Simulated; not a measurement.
# Cs4Si2As4, a composed functional: a self-consistent calculation at fixed positions

Program: an electronic-structure code (development build), plane waves with its own PAW datasets. The cell is a slab in vacuum. It was generated, and needn't be a real material.

## Input

Lengths are in Å, energies in eV and positions fractional. Keys for the starting density, mixing and convergence are left out.

```yaml
crystal:
  lattice:
    - [9.128696, 0.0, 0.0]
    - [-2.258813, 6.069341, 0.0]
    - [0.0, 0.0, 22.09188322]
  atoms:
    - { symbol: Cs, position: [0.625917, 0.358258, 0.40031209] }
    - { symbol: Cs, position: [0.239411, 0.58399, 0.3847567] }
    - { symbol: Cs, position: [0.331435, 0.619418, 0.61381386] }
    - { symbol: Cs, position: [0.129691, 0.044209, 0.4701322] }
    - { symbol: Si, position: [0.713428, 0.591029, 0.5436025] }
    - { symbol: Si, position: [0.705207, 0.069109, 0.5363461] }
    - { symbol: As, position: [0.786067, 0.880675, 0.6152433] }
    - { symbol: As, position: [0.661728, 0.833799, 0.46631204] }
    - { symbol: As, position: [0.930018, 0.436672, 0.5288699] }
    - { symbol: As, position: [0.489391, 0.234407, 0.55003537] }
kpoints:
  mp_grid: { grid: [2, 3, 1], shift: [0.0, 0.0, 0.0] }
magnetization:
  spin_polarized: false
scf:
  occupations: { method: fermi_dirac }
  lower_state_search: "off"
hamiltonian:
  pseudopotentials: { kind: paw }
  xc: { exchange: { slater: 0.15, rpw86: 0.85 }, correlation: pbe }
efield:
  axis: 3
  dipole_correction: true
basis:
  ecutwfc: 420
```

## Result

- Free energy: -43476.1412 eV per cell, -4347.6141 eV per atom (its zero depends on the PAW datasets)
- Energy extrapolated to zero smearing: -43476.0666 eV per cell
- Valence electrons: 104
- k-points at the start of the run: 4
- Spin: not polarised

Electrons near each atom are the smooth valence density's integral over a sphere (radii in Å: Cs 1.40, Si 1.40, As 1.40). The spheres may overlap, only waves up to 11 Å⁻¹ are summed, and the values aren't ionic charges.

| Atom | Electrons |
|---|---|
| Cs 1 | 6.68 |
| Cs 2 | 6.64 |
| Cs 3 | 6.65 |
| Cs 4 | 6.66 |
| Si 5 | 3.31 |
| Si 6 | 3.59 |
| As 7 | 14.03 |
| As 8 | 14.29 |
| As 9 | 13.94 |
| As 10 | 14.00 |

Long-wave Fourier components of the smooth valence density, as its integral over the cell times exp(-iG·r), in electrons:

| h k l | d, Å | Re | Im |
|---|---|---|---|
| 0 0 1 | 22.092 | -91.0 | 9.25 |
| 0 0 2 | 11.046 | 59.2 | -15.1 |
| 1 0 0 | 8.555 | -10.7 | 23.7 |
| 1 0 1 | 7.978 | 1.38 | -21.4 |
| 1 0 -1 | 7.978 | 16.7 | -22.7 |
| 0 0 3 | 7.364 | -24.3 | 15.5 |
| 1 0 2 | 6.764 | 6.22 | 16.6 |
| 1 0 -2 | 6.764 | -15.5 | 18.2 |
| 0 1 0 | 6.069 | -2.38 | 3.36 |
| 1 -1 0 | 6.044 | 3.60 | 7.40 |
| 0 1 1 | 5.853 | -0.99 | 4.36 |
| 0 1 -1 | 5.853 | 4.26 | -5.57 |
| 1 -1 1 | 5.830 | -5.13 | 0.01 |
| 1 -1 -1 | 5.830 | 0.96 | -8.67 |

This state isn't known to be the ground state.
